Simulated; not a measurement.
# Cl6Ti2, PBE: a self-consistent calculation at fixed positions

Program: an electronic-structure code (development build), plane waves with its own PAW datasets. The cell is a slab in vacuum. It was generated, and needn't be a real material.

## Input

Lengths are in Å, energies in eV and positions fractional. Keys for the starting density, mixing and convergence are left out.

```yaml
crystal:
  lattice:
    - [5.967809, 0.0, 0.0]
    - [-2.873617, -5.88603, 0.0]
    - [0.0, 0.0, 21.57407648]
  atoms:
    - { symbol: Cl, position: [0.46622, 0.210471, 0.4219514] }
    - { symbol: Cl, position: [0.343483, 0.029443, 0.56137342] }
    - { symbol: Cl, position: [0.907298, 0.158044, 0.49421054] }
    - { symbol: Cl, position: [0.763281, 0.59189, 0.5311149] }
    - { symbol: Cl, position: [0.228008, 0.525697, 0.60600863] }
    - { symbol: Cl, position: [0.364699, 0.701098, 0.45213559] }
    - { symbol: Ti, position: [0.577915, 0.81266, 0.53992754] }
    - { symbol: Ti, position: [0.673658, 0.998994, 0.39399137] }
kpoints:
  mp_grid: { grid: [4, 3, 1], shift: [0.5, 0.0, 0.0] }
magnetization:
  spin_polarized: false
scf:
  occupations: { method: fermi_dirac, width: 0.0172 }
  lower_state_search: "off"
hamiltonian:
  pseudopotentials: { kind: paw }
  xc: pbe
efield:
  axis: 3
  dipole_correction: true
basis:
  ecutwfc: 420
```

## Result

- Free energy: -11483.1724 eV per cell, -1435.3966 eV per atom (its zero depends on the PAW datasets)
- Energy extrapolated to zero smearing: -11483.1583 eV per cell
- Valence electrons: 66
- k-points at the start of the run: 6
- Spin: not polarised

Electrons near each atom are the smooth valence density's integral over a sphere (radii in Å: Cl 1.28, Ti 1.40). The spheres may overlap, only waves up to 11 Å⁻¹ are summed, and the values aren't ionic charges.

| Atom | Electrons |
|---|---|
| Cl 1 | 6.17 |
| Cl 2 | 6.15 |
| Cl 3 | 6.18 |
| Cl 4 | 6.22 |
| Cl 5 | 6.10 |
| Cl 6 | 6.31 |
| Ti 7 | 11.00 |
| Ti 8 | 10.72 |

Long-wave Fourier components of the smooth valence density, as its integral over the cell times exp(-iG·r), in electrons:

| h k l | d, Å | Re | Im |
|---|---|---|---|
| 0 0 1 | 21.574 | -59.0 | -1.53 |
| 0 0 2 | 10.787 | 41.0 | 1.53 |
| 0 0 3 | 7.191 | -19.3 | 0.61 |
| 0 1 0 | 5.886 | 11.8 | 7.26 |
| 0 1 1 | 5.678 | -14.5 | -15.0 |
| 0 1 -1 | 5.678 | -5.97 | 0.66 |
| 0 0 4 | 5.394 | 1.31 | -4.47 |
| 1 0 0 | 5.363 | -19.8 | 5.96 |
| 1 -1 0 | 5.282 | -7.95 | 18.1 |
| 1 0 1 | 5.204 | 24.1 | -2.18 |
| 1 0 -1 | 5.204 | 10.8 | -9.38 |
| 0 1 2 | 5.167 | 13.8 | 18.2 |
| 0 1 -2 | 5.167 | -1.08 | -4.53 |
| 1 -1 1 | 5.131 | 7.79 | -13.1 |

This state isn't known to be the ground state.
